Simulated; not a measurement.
# S4Ge4, a composed functional: a self-consistent calculation at fixed positions

Program: an electronic-structure code (development build), plane waves with its own PAW datasets. The cell is disordered. It was generated, and needn't be a real material.

## Input

Lengths are in Å, energies in eV and positions fractional. Keys for the starting density, mixing and convergence are left out.

```yaml
crystal:
  lattice:
    - [4.827003, -0.415396, -0.838659]
    - [0.59934, 5.891786, -0.092324]
    - [0.393158, 0.854621, 6.2375]
  atoms:
    - { symbol: S, position: [0.781534, 0.617578, 0.422317] }
    - { symbol: S, position: [0.749507, 0.05498, 0.566738] }
    - { symbol: S, position: [0.108637, 0.291822, 0.322841] }
    - { symbol: S, position: [0.27273, 0.118849, 0.757618] }
    - { symbol: Ge, position: [0.279024, 0.835711, 0.383762] }
    - { symbol: Ge, position: [0.570776, 0.356793, 0.096056] }
    - { symbol: Ge, position: [0.14103, 0.61994, 0.804635] }
    - { symbol: Ge, position: [0.835815, 0.932208, 0.023644] }
kpoints:
  mp_grid: { grid: [4, 3, 3], shift: [0.5, 0.0, 0.5] }
magnetization:
  spin_polarized: false
scf:
  occupations: { method: fermi_dirac }
  lower_state_search: "off"
hamiltonian:
  pseudopotentials: { kind: paw }
  xc: { exchange: { rpw86: 0.62, pbe: 0.38 }, correlation: pbe }
basis:
  ecutwfc: 420
```

## Result

- Free energy: -20897.4118 eV per cell, -2612.1765 eV per atom (its zero depends on the PAW datasets)
- Energy extrapolated to zero smearing: -20897.3187 eV per cell
- Valence electrons: 80
- k-points at the start of the run: 18
- Spin: not polarised

Electrons near each atom are the smooth valence density's integral over a sphere (radii in Å: S 1.32, Ge 1.40). The spheres may overlap, only waves up to 11 Å⁻¹ are summed, and the values aren't ionic charges.

| Atom | Electrons |
|---|---|
| S 1 | 5.08 |
| S 2 | 5.03 |
| S 3 | 5.05 |
| S 4 | 5.03 |
| Ge 5 | 12.49 |
| Ge 6 | 12.47 |
| Ge 7 | 12.42 |
| Ge 8 | 12.44 |

Long-wave Fourier components of the smooth valence density, as its integral over the cell times exp(-iG·r), in electrons:

| h k l | d, Å | Re | Im |
|---|---|---|---|
| 0 0 1 | 6.211 | 6.74 | -5.30 |
| 0 1 0 | 5.873 | 4.15 | 8.14 |
| 1 0 0 | 4.879 | 4.32 | -3.95 |
| 0 1 1 | 4.571 | -7.10 | -9.22 |
| 1 0 -1 | 4.087 | -7.40 | 3.43 |
| 0 1 -1 | 4.017 | 1.22 | -4.16 |
| 1 1 0 | 3.816 | 12.4 | 16.0 |
| 1 -1 0 | 3.693 | -5.34 | -6.06 |
| 1 0 1 | 3.628 | 5.75 | 21.3 |
| 1 -1 -1 | 3.448 | 18.8 | 5.24 |
| 1 1 -1 | 3.269 | 16.8 | 29.7 |
| 1 1 1 | 3.234 | -6.18 | 13.1 |
| 0 0 2 | 3.106 | 5.32 | 6.47 |
| 1 -1 1 | 2.957 | 6.50 | -6.50 |

This state isn't known to be the ground state.
